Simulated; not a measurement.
# Tl3, a composed functional: a self-consistent calculation at fixed positions

Program: an electronic-structure code (development build), plane waves with its own PAW datasets. The cell is a known structure type with other elements put in, then strained and with its atoms displaced. It was generated, and needn't be a real material.

## Input

Lengths are in Å, energies in eV and positions fractional. Keys for the starting density, mixing and convergence are left out.

```yaml
crystal:
  lattice:
    - [-0.009846, 4.192161, -0.029224]
    - [4.13229, -0.009846, -0.042644]
    - [2.137087, 2.143148, -7.405452]
  atoms:
    - { symbol: Tl, position: [0.016386, 0.020815, 0.998345] }
    - { symbol: Tl, position: [0.37032, 0.411141, 0.256932] }
    - { symbol: Tl, position: [0.551341, 0.63949, 0.76928] }
kpoints:
  mp_grid: { grid: [5, 5, 3], shift: [0.0, 0.5, 0.0] }
magnetization:
  spin_polarized: false
scf:
  occupations: { method: fermi_dirac }
  lower_state_search: "off"
hamiltonian:
  pseudopotentials: { kind: paw }
  xc: { exchange: { rpbe: 0.57, slater: 0.43 }, correlation: lda }
basis:
  ecutwfc: 420
```

## Result

- Free energy: -34137.7189 eV per cell, -11379.2396 eV per atom (its zero depends on the PAW datasets)
- Energy extrapolated to zero smearing: -34137.6735 eV per cell
- Valence electrons: 39
- k-points at the start of the run: 38
- Spin: not polarised

Electrons near each atom are the smooth valence density's integral over a sphere (radii in Å: Tl 1.40). The spheres may overlap, only waves up to 11 Å⁻¹ are summed, and the values aren't ionic charges.

| Atom | Electrons |
|---|---|
| Tl 1 | 11.25 |
| Tl 2 | 11.18 |
| Tl 3 | 11.21 |

Long-wave Fourier components of the smooth valence density, as its integral over the cell times exp(-iG·r), in electrons:

| h k l | d, Å | Re | Im |
|---|---|---|---|
| 0 0 1 | 7.368 | 12.4 | 0.05 |
| 1 0 1 | 4.047 | -1.12 | -2.50 |
| 1 0 0 | 4.017 | -5.64 | -4.54 |
| 0 1 1 | 4.000 | -3.00 | 1.85 |
| 0 1 0 | 3.957 | -4.36 | 0.94 |
| 0 0 2 | 3.684 | -8.02 | 2.89 |
| 1 0 2 | 3.211 | 19.2 | 0.33 |
| 0 1 2 | 3.195 | 17.1 | -4.09 |
| 1 0 -1 | 3.167 | 14.2 | 1.54 |
| 0 1 -1 | 3.130 | 16.2 | -1.71 |
| 1 -1 0 | 2.950 | 19.1 | 5.47 |
| 1 1 1 | 2.935 | 19.6 | -1.43 |
| 1 1 2 | 2.750 | 3.51 | -1.11 |
| 1 -1 -1 | 2.743 | 8.22 | 1.19 |

This state isn't known to be the ground state.
